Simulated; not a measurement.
# ScAu2, r2SCAN: a self-consistent calculation at fixed positions

Program: an electronic-structure code (development build), plane waves with its own PAW datasets. The cell is a known structure type with other elements put in, at an estimated volume. It was generated, and needn't be a real material.

## Input

Lengths are in Å, energies in eV and positions fractional. Keys for the starting density, mixing and convergence are left out.

```yaml
crystal:
  lattice:
    - [0.0, 3.541446, 0.0]
    - [3.541446, 0.0, 0.0]
    - [1.770723, 1.770723, -4.292821]
  atoms:
    - { symbol: Sc, position: [0.0, 0.0, 0.0] }
    - { symbol: Au, position: [0.333, 0.333, 0.334] }
    - { symbol: Au, position: [0.667, 0.667, 0.666] }
kpoints:
  mp_grid: { grid: [6, 6, 4], shift: [0.0, 0.0, 0.0] }
magnetization:
  spin_polarized: false
scf:
  occupations: { method: fermi_dirac }
  lower_state_search: "off"
hamiltonian:
  pseudopotentials: { kind: paw }
  xc: r2scan
basis:
  ecutwfc: 500
```

## Result

- Free energy: -28470.2219 eV per cell, -9490.0740 eV per atom (its zero depends on the PAW datasets)
- Energy extrapolated to zero smearing: -28470.2020 eV per cell
- Valence electrons: 49
- k-points at the start of the run: 47
- Spin: not polarised

Electrons near each atom are the smooth valence density's integral over a sphere (radii in Å: Sc 1.40, Au 1.40). The spheres may overlap, only waves up to 11 Å⁻¹ are summed, and the values aren't ionic charges.

| Atom | Electrons |
|---|---|
| Sc 1 | 9.55 |
| Au 2 | 17.99 |
| Au 3 | 17.99 |

Long-wave Fourier components of the smooth valence density, as its integral over the cell times exp(-iG·r), in electrons:

| h k l | d, Å | Re | Im |
|---|---|---|---|
| 0 0 1 | 4.293 | -6.89 | 0.00 |
| 0 1 0 | 3.274 | -5.85 | 0.00 |
| 0 1 1 | 3.274 | -5.85 | 0.00 |
| 1 0 0 | 3.274 | -5.85 | 0.00 |
| 1 0 1 | 3.274 | -5.85 | 0.00 |
| 1 1 1 | 2.504 | 24.7 | 0.00 |
| 1 -1 0 | 2.504 | 24.7 | 0.00 |
| 0 1 2 | 2.226 | 21.2 | 0.00 |
| 0 1 -1 | 2.226 | 21.2 | 0.00 |
| 1 0 2 | 2.226 | 21.2 | 0.00 |
| 1 0 -1 | 2.226 | 21.2 | 0.00 |
| 1 1 0 | 2.163 | -3.50 | 0.00 |
| 1 1 2 | 2.163 | -3.50 | 0.00 |
| 1 -1 1 | 2.163 | -3.50 | 0.00 |

This state isn't known to be the ground state.
